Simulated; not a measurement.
# Rh4Pb7Sn, PBE: a self-consistent calculation at fixed positions

Program: an electronic-structure code (development build), plane waves with its own PAW datasets. The cell is a crystal's, with a point defect. It was generated, and needn't be a real material.

## Input

Lengths are in Å, energies in eV and positions fractional. Keys for the starting density, mixing and convergence are left out.

```yaml
crystal:
  lattice:
    - [6.619554, 0.042006, -0.018565]
    - [0.042006, 6.681883, 0.096111]
    - [-0.018565, 0.096111, 6.646595]
  atoms:
    - { symbol: Rh, position: [0.976172, 0.95864, 0.991283] }
    - { symbol: Rh, position: [0.445277, 0.963725, 0.48735] }
    - { symbol: Rh, position: [0.454541, 0.454994, 0.044188] }
    - { symbol: Rh, position: [0.976817, 0.505033, 0.515691] }
    - { symbol: Pb, position: [0.396305, 0.406722, 0.38899] }
    - { symbol: Pb, position: [0.154902, 0.592981, 0.872786] }
    - { symbol: Pb, position: [0.836071, 0.195732, 0.586432] }
    - { symbol: Pb, position: [0.596721, 0.887315, 0.091941] }
    - { symbol: Pb, position: [0.61373, 0.671421, 0.659514] }
    - { symbol: Sn, position: [0.904244, 0.35452, 0.158501] }
    - { symbol: Pb, position: [0.120957, 0.892839, 0.35116] }
    - { symbol: Pb, position: [0.379952, 0.125261, 0.87166] }
kpoints:
  mp_grid: { grid: [3, 3, 3], shift: [0.0, 0.5, 0.0] }
magnetization:
  spin_polarized: false
scf:
  occupations: { method: fermi_dirac }
  lower_state_search: "off"
hamiltonian:
  pseudopotentials: { kind: paw }
  xc: pbe
basis:
  ecutwfc: 420
```

## Result

- Free energy: -114975.2858 eV per cell, -9581.2738 eV per atom (its zero depends on the PAW datasets)
- Energy extrapolated to zero smearing: -114975.1683 eV per cell
- Valence electrons: 180
- k-points at the start of the run: 14
- Spin: not polarised

Electrons near each atom are the smooth valence density's integral over a sphere (radii in Å: Rh 1.40, Pb 1.40, Sn 1.40). The spheres may overlap, only waves up to 11 Å⁻¹ are summed, and the values aren't ionic charges.

| Atom | Electrons |
|---|---|
| Rh 1 | 16.20 |
| Rh 2 | 16.46 |
| Rh 3 | 16.59 |
| Rh 4 | 16.50 |
| Pb 5 | 12.22 |
| Pb 6 | 12.19 |
| Pb 7 | 12.21 |
| Pb 8 | 12.18 |
| Pb 9 | 12.14 |
| Sn 10 | 12.19 |
| Pb 11 | 12.21 |
| Pb 12 | 12.21 |

Long-wave Fourier components of the smooth valence density, as its integral over the cell times exp(-iG·r), in electrons:

| h k l | d, Å | Re | Im |
|---|---|---|---|
| 0 1 0 | 6.679 | -2.48 | 0.00 |
| 0 0 1 | 6.644 | -0.17 | -3.68 |
| 1 0 0 | 6.619 | -4.32 | -6.79 |
| 0 1 1 | 4.780 | 0.08 | -0.94 |
| 1 1 0 | 4.732 | -0.91 | -0.43 |
| 1 0 -1 | 4.703 | 0.53 | -2.04 |
| 1 0 1 | 4.676 | -3.97 | -5.78 |
| 1 -1 0 | 4.672 | -7.68 | 3.48 |
| 0 1 -1 | 4.644 | 8.90 | 1.33 |
| 1 1 1 | 3.884 | 15.7 | 10.5 |
| 1 -1 -1 | 3.866 | 31.3 | 7.71 |
| 1 1 -1 | 3.825 | 17.1 | 31.2 |
| 1 -1 1 | 3.779 | 27.6 | 1.53 |
| 0 2 0 | 3.340 | 38.6 | 21.0 |

This state isn't known to be the ground state.
